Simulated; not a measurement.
# PdSiY, PBE: a self-consistent calculation at fixed positions

Program: an electronic-structure code (development build), plane waves with its own PAW datasets. The system is an isolated atom, molecule or cluster in a periodic box.

## Input

Lengths are in Å, energies in eV and positions fractional. Keys for the starting density, mixing and convergence are left out.

```yaml
crystal:
  lattice:
    - [11.84377, 0.0, 0.0]
    - [0.0, 11.84377, 0.0]
    - [0.0, 0.0, 11.84377]
  atoms:
    - { symbol: Pd, position: [0.5, 0.5, 0.5] }
    - { symbol: Si, position: [0.670971766, 0.5, 0.398017932] }
    - { symbol: "Y", position: [0.5, 0.670971766, 0.296035864] }
kpoints:
  mp_grid: { grid: [1, 1, 1], shift: [0.0, 0.0, 0.0] }
magnetization:
  spin_polarized: false
scf:
  occupations: { method: fermi_dirac }
  lower_state_search: "off"
hamiltonian:
  pseudopotentials: { kind: paw }
  xc: pbe
basis:
  ecutwfc: 420
```

## Result

- Free energy: -11451.0751 eV per cell, -3817.0250 eV per atom (its zero depends on the PAW datasets)
- Energy extrapolated to zero smearing: -11450.9668 eV per cell
- Valence electrons: 33
- k-points at the start of the run: 1
- Spin: not polarised

Electrons near each atom are the smooth valence density's integral over a sphere (radii in Å: Pd 1.40, Si 1.40, Y 1.40). The spheres may overlap, only waves up to 11 Å⁻¹ are summed, and the values aren't ionic charges.

| Atom | Electrons |
|---|---|
| Pd 1 | 17.10 |
| Si 2 | 2.87 |
| Y 3 | 8.65 |

Long-wave Fourier components of the smooth valence density, as its integral over the cell times exp(-iG·r), in electrons:

| h k l | d, Å | Re | Im |
|---|---|---|---|
| 0 0 1 | 11.844 | -23.5 | -11.9 |
| 0 1 0 | 11.844 | -26.2 | 8.83 |
| 1 0 0 | 11.844 | -29.4 | 3.41 |
| 0 1 1 | 8.375 | 29.0 | 4.06 |
| 0 1 -1 | 8.375 | 13.2 | -8.97 |
| 1 0 1 | 8.375 | 22.9 | 7.60 |
| 1 0 -1 | 8.375 | 19.3 | -12.5 |
| 1 1 0 | 8.375 | 23.2 | -11.4 |
| 1 -1 0 | 8.375 | 23.3 | 5.14 |
| 1 1 1 | 6.838 | -28.1 | -0.48 |
| 1 1 -1 | 6.838 | -9.84 | 9.59 |
| 1 -1 1 | 6.838 | -13.3 | -5.20 |
| 1 -1 -1 | 6.838 | -24.8 | 5.05 |
| 0 0 2 | 5.922 | 9.73 | 7.61 |

This state isn't known to be the ground state.
